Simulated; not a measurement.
# Br4Zn8N4, PBE: a self-consistent calculation at fixed positions

Program: an electronic-structure code (development build), plane waves with its own PAW datasets. The cell is a slab in vacuum. It was generated, and needn't be a real material.

## Input

Lengths are in Å, energies in eV and positions fractional. Keys for the starting density, mixing and convergence are left out.

```yaml
crystal:
  lattice:
    - [6.173165, 0.0, 0.0]
    - [0.24555, 7.771903, 0.0]
    - [0.0, 0.0, 19.13056158]
  atoms:
    - { symbol: Br, position: [0.416311, 0.379791, 0.45538965] }
    - { symbol: Br, position: [0.563636, 0.611372, 0.61505797] }
    - { symbol: Br, position: [0.063427, 0.869829, 0.6169288] }
    - { symbol: Br, position: [0.911937, 0.118564, 0.45255188] }
    - { symbol: Zn, position: [0.61508, 0.676483, 0.44704539] }
    - { symbol: Zn, position: [0.344145, 0.308123, 0.60358077] }
    - { symbol: Zn, position: [0.852572, 0.168005, 0.60423941] }
    - { symbol: Zn, position: [0.118235, 0.81349, 0.44524375] }
    - { symbol: Zn, position: [0.461707, 0.963186, 0.54517527] }
    - { symbol: Zn, position: [0.514816, 0.029031, 0.38331995] }
    - { symbol: Zn, position: [0.029812, 0.464991, 0.3830712] }
    - { symbol: Zn, position: [0.964685, 0.521099, 0.54580151] }
    - { symbol: "N", position: [0.426675, 0.865944, 0.45430972] }
    - { symbol: "N", position: [0.54218, 0.111639, 0.61535664] }
    - { symbol: "N", position: [0.064282, 0.363219, 0.61596448] }
    - { symbol: "N", position: [0.92158, 0.626786, 0.45650549] }
kpoints:
  mp_grid: { grid: [3, 3, 1], shift: [0.0, 0.0, 0.0] }
magnetization:
  spin_polarized: false
scf:
  occupations: { method: fermi_dirac }
hamiltonian:
  pseudopotentials: { kind: paw }
  xc: pbe
basis:
  ecutwfc: 420
```

## Result

- Free energy: -39219.3203 eV per cell, -2451.2075 eV per atom (its zero depends on the PAW datasets)
- Energy extrapolated to zero smearing: -39219.1438 eV per cell
- Valence electrons: 144
- k-points at the start of the run: 5
- Spin: not polarised

Electrons near each atom are the smooth valence density's integral over a sphere (radii in Å: Br 1.40, Zn 1.40, N 1.02). The spheres may overlap, only waves up to 11 Å⁻¹ are summed, and the values aren't ionic charges.

| Atom | Electrons |
|---|---|
| Br 1 | 6.03 |
| Br 2 | 5.99 |
| Br 3 | 6.01 |
| Br 4 | 6.02 |
| Zn 5 | 11.68 |
| Zn 6 | 11.78 |
| Zn 7 | 11.31 |
| Zn 8 | 11.48 |
| Zn 9 | 11.68 |
| Zn 10 | 11.08 |
| Zn 11 | 11.03 |
| Zn 12 | 11.57 |
| N 13 | 4.92 |
| N 14 | 4.73 |
| N 15 | 4.78 |
| N 16 | 4.88 |

Long-wave Fourier components of the smooth valence density, as its integral over the cell times exp(-iG·r), in electrons:

| h k l | d, Å | Re | Im |
|---|---|---|---|
| 0 0 1 | 19.131 | -122 | 6.70 |
| 0 0 2 | 9.565 | 66.9 | -7.82 |
| 0 1 0 | 7.772 | 0.68 | 0.05 |
| 0 1 1 | 7.200 | 12.8 | -2.71 |
| 0 1 -1 | 7.200 | -13.4 | -4.54 |
| 0 0 3 | 6.377 | -6.28 | 1.78 |
| 1 0 0 | 6.170 | -0.14 | -2.02 |
| 0 1 2 | 6.032 | -23.1 | 10.9 |
| 0 1 -2 | 6.032 | 22.0 | 13.7 |
| 1 0 1 | 5.872 | 0.20 | 1.82 |
| 1 0 -1 | 5.872 | 0.31 | 1.18 |
| 1 0 2 | 5.185 | -0.46 | -0.71 |
| 1 0 -2 | 5.185 | -0.55 | 0.21 |
| 0 1 3 | 4.930 | 27.2 | -19.7 |

This state isn't known to be the ground state.
